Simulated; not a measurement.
# Mn2S4K4, a composed functional: a self-consistent calculation at fixed positions

Program: an electronic-structure code (development build), plane waves with its own PAW datasets. The cell is strained, with displaced atoms. It was generated, and needn't be a real material.

## Input

Lengths are in Å, energies in eV and positions fractional. Keys for the starting density, mixing and convergence are left out.

```yaml
crystal:
  lattice:
    - [-0.018089, 0.017392, 6.272952]
    - [7.014588, -0.011193, -0.020293]
    - [3.506137, 6.355195, -3.12884]
  atoms:
    - { symbol: Mn, position: [0.251812, 0.985247, 0.014379] }
    - { symbol: Mn, position: [0.765807, 0.991997, 0.996493] }
    - { symbol: S, position: [0.885096, 0.297163, 0.780697] }
    - { symbol: S, position: [0.093312, 0.697792, 0.22837] }
    - { symbol: S, position: [0.611318, 0.087889, 0.207487] }
    - { symbol: S, position: [0.403681, 0.912502, 0.786029] }
    - { symbol: K, position: [0.139899, 0.185803, 0.300884] }
    - { symbol: K, position: [0.84883, 0.783483, 0.718612] }
    - { symbol: K, position: [0.380391, 0.481369, 0.714348] }
    - { symbol: K, position: [0.642169, 0.505029, 0.296216] }
kpoints:
  mp_grid: { grid: [3, 3, 3], shift: [0.5, 0.5, 0.5] }
magnetization:
  spin_polarized: false
scf:
  occupations: { method: fermi_dirac, width: 0.0374 }
  lower_state_search: "off"
hamiltonian:
  pseudopotentials: { kind: paw }
  xc: { exchange: r2scan, correlation: pbesol }
basis:
  ecutwfc: 500
```

## Result

- Free energy: -17639.5354 eV per cell, -1763.9535 eV per atom (its zero depends on the PAW datasets)
- Energy extrapolated to zero smearing: -17639.5341 eV per cell
- Valence electrons: 90
- k-points at the start of the run: 14
- Spin: not polarised

Electrons near each atom are the smooth valence density's integral over a sphere (radii in Å: Mn 1.40, S 1.32, K 1.40). The spheres may overlap, only waves up to 11 Å⁻¹ are summed, and the values aren't ionic charges.

| Atom | Electrons |
|---|---|
| Mn 1 | 14.09 |
| Mn 2 | 14.26 |
| S 3 | 5.33 |
| S 4 | 5.36 |
| S 5 | 5.32 |
| S 6 | 5.32 |
| K 7 | 7.84 |
| K 8 | 7.83 |
| K 9 | 7.84 |
| K 10 | 7.84 |

Long-wave Fourier components of the smooth valence density, as its integral over the cell times exp(-iG·r), in electrons:

| h k l | d, Å | Re | Im |
|---|---|---|---|
| 0 0 1 | 6.369 | 23.7 | -0.53 |
| 0 1 0 | 6.153 | 22.1 | 1.63 |
| 0 1 1 | 6.136 | 22.9 | 0.34 |
| 1 0 0 | 5.640 | 0.10 | 1.87 |
| 1 0 -1 | 5.615 | 3.08 | 2.31 |
| 1 -1 -1 | 4.689 | 1.42 | -0.19 |
| 1 1 0 | 4.662 | 2.17 | -0.84 |
| 1 -1 0 | 3.788 | 7.03 | -1.74 |
| 1 1 1 | 3.766 | -5.05 | 0.34 |
| 1 -1 -2 | 3.765 | -3.04 | 0.11 |
| 1 1 -1 | 3.759 | 7.16 | 2.09 |
| 0 1 -1 | 3.638 | 32.5 | 3.70 |
| 0 1 2 | 3.627 | 31.9 | -0.67 |
| 1 0 1 | 3.525 | -1.19 | -0.99 |

This state isn't known to be the ground state.
